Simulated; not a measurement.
# Li4Cu4O12, PBE +U: a self-consistent calculation at fixed positions

Program: an electronic-structure code (development build), plane waves with its own PAW datasets. The cell is a known structure type with other elements put in, at an estimated volume. It was generated, and needn't be a real material.

## Input

Lengths are in Å, energies in eV and positions fractional. Keys for the starting density, mixing and convergence are left out.

```yaml
crystal:
  lattice:
    - [5.13697258, 8.89749423, 0.0]
    - [-2.56848629, 4.44874712, 0.0]
    - [0.0, -2.96582841, 4.52210312]
  atoms:
    - { symbol: Li, position: [0.14425, 0.2885, 0.8655], spin: 0.0 }
    - { symbol: Li, position: [0.64425, 0.2885, 0.8655], spin: 0.0 }
    - { symbol: Li, position: [0.39425, 0.7885, 0.3655], spin: 0.0 }
    - { symbol: Li, position: [0.89425, 0.7885, 0.3655], spin: 0.0 }
    - { symbol: Cu, position: [0.00635, 0.0127, 0.0381], spin: 1.0 }
    - { symbol: Cu, position: [0.50635, 0.0127, 0.0381], spin: 1.0 }
    - { symbol: Cu, position: [0.25635, 0.5127, 0.5381], spin: 1.0 }
    - { symbol: Cu, position: [0.75635, 0.5127, 0.5381], spin: 1.0 }
    - { symbol: O, position: [0.0703, 0.3621, 0.2499], spin: 0.0 }
    - { symbol: O, position: [0.5703, 0.3621, 0.2499], spin: 0.0 }
    - { symbol: O, position: [0.3736, 0.1406, 0.2499], spin: 0.0 }
    - { symbol: O, position: [0.8736, 0.1406, 0.2499], spin: 0.0 }
    - { symbol: O, position: [0.18105, 0.7472, 0.2499], spin: 0.0 }
    - { symbol: O, position: [0.68105, 0.7472, 0.2499], spin: 0.0 }
    - { symbol: O, position: [0.1236, 0.8621, 0.7499], spin: 0.0 }
    - { symbol: O, position: [0.6236, 0.8621, 0.7499], spin: 0.0 }
    - { symbol: O, position: [0.43105, 0.6406, 0.7499], spin: 0.0 }
    - { symbol: O, position: [0.93105, 0.6406, 0.7499], spin: 0.0 }
    - { symbol: O, position: [0.3203, 0.2472, 0.7499], spin: 0.0 }
    - { symbol: O, position: [0.8203, 0.2472, 0.7499], spin: 0.0 }
kpoints:
  mp_grid: { grid: [2, 4, 4], shift: [0.0, 0.0, 0.0] }
magnetization:
  spin_polarized: true
scf:
  occupations: { method: fermi_dirac }
hamiltonian:
  pseudopotentials: { kind: paw }
  xc: pbe
  hubbard:
    projectors: all-electron-ortho-atomic
    sites: [{ species: Cu, l: d, u_eff: 1.27 }]
basis:
  ecutwfc: 420
```

## Result

- Free energy: -34105.8593 eV per cell, -1705.2930 eV per atom (its zero depends on the PAW datasets)
- Energy extrapolated to zero smearing: -34105.6032 eV per cell
- Valence electrons: 160
- k-points at the start of the run: 20 (the crystal's symmetry wasn't imposed)
- Spin: collinear
- Total spin moment of the cell: about 6.7 μB

Electrons near each atom are the smooth valence density's integral over a sphere (radii in Å: Li 1.40, Cu 1.40, O 0.95). The spheres may overlap, only waves up to 11 Å⁻¹ are summed, and the values aren't ionic charges. The spin moments are the program's own, from other spheres that don't overlap.

| Atom | Electrons | Spin moment, μB |
|---|---|---|
| Li 1 | 3.06 | 0.00 |
| Li 2 | 3.06 | 0.00 |
| Li 3 | 3.06 | 0.00 |
| Li 4 | 3.06 | 0.00 |
| Cu 5 | 19.49 | 0.19 |
| Cu 6 | 19.49 | 0.19 |
| Cu 7 | 19.49 | 0.19 |
| Cu 8 | 19.49 | 0.19 |
| O 9 | 5.47 | 0.43 |
| O 10 | 5.47 | 0.43 |
| O 11 | 5.47 | 0.43 |
| O 12 | 5.47 | 0.43 |
| O 13 | 5.47 | 0.43 |
| O 14 | 5.47 | 0.43 |
| O 15 | 5.47 | 0.43 |
| O 16 | 5.47 | 0.43 |
| O 17 | 5.47 | 0.43 |
| O 18 | 5.47 | 0.43 |
| O 19 | 5.47 | 0.43 |
| O 20 | 5.47 | 0.43 |

Long-wave Fourier components of the smooth valence density, as its integral over the cell times exp(-iG·r), in electrons:

| h k l | d, Å | Re | Im |
|---|---|---|---|
| 2 1 0 | 3.720 | 64.5 | -5.40 |
| 0 1 -1 | 3.720 | 64.5 | 5.40 |
| 2 0 -1 | 3.720 | 64.5 | 5.40 |
| 0 1 1 | 2.697 | 46.9 | -22.5 |
| 2 0 1 | 2.697 | 46.9 | -22.5 |
| 2 1 -2 | 2.697 | 46.9 | 22.5 |
| 2 -1 0 | 2.568 | 38.7 | 0.00 |
| 2 2 -1 | 2.568 | 38.7 | 0.00 |
| 4 1 -1 | 2.568 | 38.7 | 0.00 |
| 0 0 2 | 2.261 | 1.68 | -16.4 |
| 2 2 0 | 2.233 | 30.7 | -0.02 |
| 4 1 0 | 2.233 | -30.7 | 0.02 |
| 2 -1 1 | 2.233 | 30.7 | -0.02 |
| 2 -1 -1 | 2.233 | -30.7 | -0.02 |

This state isn't known to be the ground state.
